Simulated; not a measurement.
# Y3Ag3Mg3, r2SCAN: a self-consistent calculation at fixed positions

Program: an electronic-structure code (development build), plane waves with its own PAW datasets. The cell is a known structure type with other elements put in, at an estimated volume, with no exact symmetry. It was generated, and needn't be a real material.

## Input

Lengths are in Å, energies in eV and positions fractional. Keys for the starting density, mixing and convergence are left out.

```yaml
crystal:
  lattice:
    - [3.93180093, 6.7833187, -0.04839672]
    - [-3.86334254, 6.74379383, -0.0158146]
    - [-0.0175989, -0.0200242, 4.22550274]
  atoms:
    - { symbol: "Y", position: [0.586184, 0.413738, 0.543906] }
    - { symbol: "Y", position: [0.428704, 0.991206, 0.463118] }
    - { symbol: "Y", position: [0.985991, 0.57902, 0.466892] }
    - { symbol: Ag, position: [0.331873, 0.321261, 0.87798] }
    - { symbol: Ag, position: [0.688631, 0.667214, 0.029052] }
    - { symbol: Ag, position: [0.01657, 0.99792, 0.470489] }
    - { symbol: Mg, position: [0.214285, 0.770659, 0.977137] }
    - { symbol: Mg, position: [0.759152, 0.014206, 0.050452] }
    - { symbol: Mg, position: [0.029729, 0.226583, 0.004717] }
kpoints:
  mp_grid: { grid: [3, 3, 4], shift: [0.5, 0.0, 0.5] }
magnetization:
  spin_polarized: false
scf:
  occupations: { method: fermi_dirac, width: 0.078 }
  lower_state_search: "off"
hamiltonian:
  pseudopotentials: { kind: paw }
  xc: r2scan
basis:
  ecutwfc: 500
```

## Result

- Free energy: -40171.8085 eV per cell, -4463.5343 eV per atom (its zero depends on the PAW datasets)
- Energy extrapolated to zero smearing: -40171.7198 eV per cell
- Valence electrons: 120
- k-points at the start of the run: 18
- Spin: not polarised

Electrons near each atom are the smooth valence density's integral over a sphere (radii in Å: Y 1.40, Ag 1.40, Mg 1.40). The spheres may overlap, only waves up to 11 Å⁻¹ are summed, and the values aren't ionic charges.

| Atom | Electrons |
|---|---|
| Y 1 | 8.70 |
| Y 2 | 8.74 |
| Y 3 | 8.75 |
| Ag 4 | 18.18 |
| Ag 5 | 18.17 |
| Ag 6 | 18.21 |
| Mg 7 | 8.94 |
| Mg 8 | 8.96 |
| Mg 9 | 8.97 |

Long-wave Fourier components of the smooth valence density, as its integral over the cell times exp(-iG·r), in electrons:

| h k l | d, Å | Re | Im |
|---|---|---|---|
| 1 0 0 | 6.783 | 6.74 | -0.76 |
| 1 1 0 | 6.763 | -0.62 | -1.01 |
| 0 1 0 | 6.724 | 6.08 | -1.02 |
| 0 0 1 | 4.225 | 14.2 | 2.24 |
| 2 1 0 | 3.920 | 28.3 | -8.20 |
| 1 -1 0 | 3.897 | 30.4 | -4.24 |
| 1 2 0 | 3.886 | 31.0 | 1.58 |
| 1 0 -1 | 3.606 | -22.8 | 11.1 |
| 1 1 -1 | 3.599 | -6.57 | 1.21 |
| 0 1 1 | 3.582 | -0.29 | -7.77 |
| 0 1 -1 | 3.574 | -22.7 | 11.5 |
| 1 1 1 | 3.568 | -23.6 | -2.37 |
| 1 0 1 | 3.567 | 2.79 | -5.06 |
| 2 0 0 | 3.392 | 1.45 | -5.33 |

This state isn't known to be the ground state.
